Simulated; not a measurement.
# HoSn3, PBE: a self-consistent calculation at fixed positions

Program: an electronic-structure code (development build), plane waves with its own PAW datasets. The cell is a known structure type with other elements put in, then strained and with its atoms displaced. It was generated, and needn't be a real material.

## Input

Lengths are in Å, energies in eV and positions fractional. Keys for the starting density, mixing and convergence are left out.

```yaml
crystal:
  lattice:
    - [4.644027, -0.014479, 0.171897]
    - [-0.014479, 4.573466, -0.022467]
    - [0.171897, -0.022467, 4.518748]
  atoms:
    - { symbol: Ho, position: [0.992041, 0.020784, 0.998924] }
    - { symbol: Sn, position: [0.001781, 0.506692, 0.501473] }
    - { symbol: Sn, position: [0.502501, 0.99936, 0.51775] }
    - { symbol: Sn, position: [0.504825, 0.505679, 0.00611] }
kpoints:
  mp_grid: { grid: [4, 4, 4], shift: [0.5, 0.5, 0.0] }
magnetization:
  spin_polarized: false
scf:
  occupations: { method: fermi_dirac }
  lower_state_search: "off"
hamiltonian:
  pseudopotentials: { kind: paw }
  xc: pbe
basis:
  ecutwfc: 420
```

## Result

- Free energy: -29391.4718 eV per cell, -7347.8680 eV per atom (its zero depends on the PAW datasets)
- Energy extrapolated to zero smearing: -29391.1622 eV per cell
- Valence electrons: 63
- k-points at the start of the run: 32
- Spin: not polarised

Electrons near each atom are the smooth valence density's integral over a sphere (radii in Å: Ho 1.40, Sn 1.40). The spheres may overlap, only waves up to 11 Å⁻¹ are summed, and the values aren't ionic charges.

| Atom | Electrons |
|---|---|
| Ho 1 | 19.05 |
| Sn 2 | 12.30 |
| Sn 3 | 12.29 |
| Sn 4 | 12.30 |

Long-wave Fourier components of the smooth valence density, as its integral over the cell times exp(-iG·r), in electrons:

| h k l | d, Å | Re | Im |
|---|---|---|---|
| 1 0 0 | 4.634 | 6.20 | 1.23 |
| 0 1 0 | 4.573 | 6.06 | -1.34 |
| 0 0 1 | 4.509 | 6.22 | 1.00 |
| 1 0 1 | 3.360 | 5.58 | 0.51 |
| 1 -1 0 | 3.264 | 5.34 | 2.54 |
| 1 1 0 | 3.246 | 5.50 | -1.16 |
| 0 1 -1 | 3.226 | 5.45 | -3.27 |
| 0 1 1 | 3.196 | 5.45 | -0.63 |
| 1 0 -1 | 3.117 | 5.36 | 1.35 |
| 1 -1 1 | 2.722 | 34.7 | 1.31 |
| 1 1 1 | 2.693 | 34.5 | -3.05 |
| 1 1 -1 | 2.579 | 33.1 | -0.86 |
| 1 -1 -1 | 2.572 | 32.9 | 3.32 |
| 2 0 0 | 2.317 | 29.7 | 0.39 |

This state isn't known to be the ground state.
